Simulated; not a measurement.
# Ge2O8Cd2Li4, r2SCAN: a self-consistent calculation at fixed positions

Program: an electronic-structure code (development build), plane waves with its own PAW datasets. The cell is a known structure type with other elements put in, at an estimated volume, with no exact symmetry. It was generated, and needn't be a real material.

## Input

Lengths are in Å, energies in eV and positions fractional. Keys for the starting density, mixing and convergence are left out.

```yaml
crystal:
  lattice:
    - [6.65508812, -0.04620029, 0.08765043]
    - [-0.03805904, 5.35507372, -0.00993003]
    - [0.0677184, -0.00931283, 5.05267291]
  atoms:
    - { symbol: Ge, position: [0.506437, 0.211802, 0.003386] }
    - { symbol: Ge, position: [0.017527, 0.803359, 0.528575] }
    - { symbol: O, position: [0.49603, 0.22295, 0.361726] }
    - { symbol: O, position: [0.01014, 0.79813, 0.8781] }
    - { symbol: O, position: [0.319677, 0.334612, 0.897589] }
    - { symbol: O, position: [0.222248, 0.677955, 0.392924] }
    - { symbol: O, position: [0.705177, 0.303672, 0.892001] }
    - { symbol: O, position: [0.792023, 0.669147, 0.36358] }
    - { symbol: Cd, position: [0.029677, 0.165613, 0.015273] }
    - { symbol: Cd, position: [0.521426, 0.835908, 0.510424] }
    - { symbol: Li, position: [0.259271, 0.366495, 0.519102] }
    - { symbol: Li, position: [0.217172, 0.671024, 0.03315] }
    - { symbol: Li, position: [0.714649, 0.325251, 0.485063] }
    - { symbol: Li, position: [0.77541, 0.681443, 0.052379] }
    - { symbol: O, position: [0.983365, 0.175096, 0.438475] }
    - { symbol: O, position: [0.507509, 0.837926, 0.902932] }
kpoints:
  mp_grid: { grid: [3, 4, 4], shift: [0.0, 0.0, 0.0] }
magnetization:
  spin_polarized: false
scf:
  occupations: { method: fermi_dirac, width: 0.052 }
  lower_state_search: "off"
hamiltonian:
  pseudopotentials: { kind: paw }
  xc: r2scan
basis:
  ecutwfc: 500
```

## Result

- Free energy: -30516.1986 eV per cell, -1907.2624 eV per atom (its zero depends on the PAW datasets)
- Energy extrapolated to zero smearing: -30516.1986 eV per cell
- Valence electrons: 128
- k-points at the start of the run: 26
- Spin: not polarised

Electrons near each atom are the smooth valence density's integral over a sphere (radii in Å: Ge 1.40, O 0.95, Cd 1.40, Li 1.40). The spheres may overlap, only waves up to 11 Å⁻¹ are summed, and the values aren't ionic charges.

| Atom | Electrons |
|---|---|
| Ge 1 | 16.45 |
| Ge 2 | 14.51 |
| O 3 | 5.80 |
| O 4 | 5.83 |
| O 5 | 6.03 |
| O 6 | 5.89 |
| O 7 | 6.03 |
| O 8 | 5.78 |
| Cd 9 | 18.83 |
| Cd 10 | 18.98 |
| Li 11 | 3.89 |
| Li 12 | 4.15 |
| Li 13 | 4.24 |
| Li 14 | 4.64 |
| O 15 | 5.63 |
| O 16 | 5.69 |

Long-wave Fourier components of the smooth valence density, as the integral over the cell of the density times exp(-iG·r), in electrons:

| h k l | d, Å | Re | Im |
|---|---|---|---|
| 1 0 0 | 6.653 | -1.72 | -1.18 |
| 0 1 0 | 5.355 | 17.7 | -0.67 |
| 0 0 1 | 5.051 | 0.61 | -0.02 |
| 1 -1 0 | 4.200 | 2.78 | -0.91 |
| 1 1 0 | 4.143 | 0.32 | 2.35 |
| 1 0 1 | 4.075 | 5.26 | -4.77 |
| 1 0 -1 | 3.973 | 3.21 | -1.24 |
| 0 1 -1 | 3.681 | 2.67 | -40.3 |
| 0 1 1 | 3.668 | -2.55 | -35.4 |
| 2 0 0 | 3.326 | 42.4 | -10.7 |
| 1 -1 1 | 3.261 | 9.30 | -5.04 |
| 1 1 1 | 3.225 | 3.23 | 2.32 |
| 1 -1 -1 | 3.199 | 9.58 | -3.84 |
| 1 1 -1 | 3.182 | 7.34 | -0.94 |

This state isn't known to be the ground state.
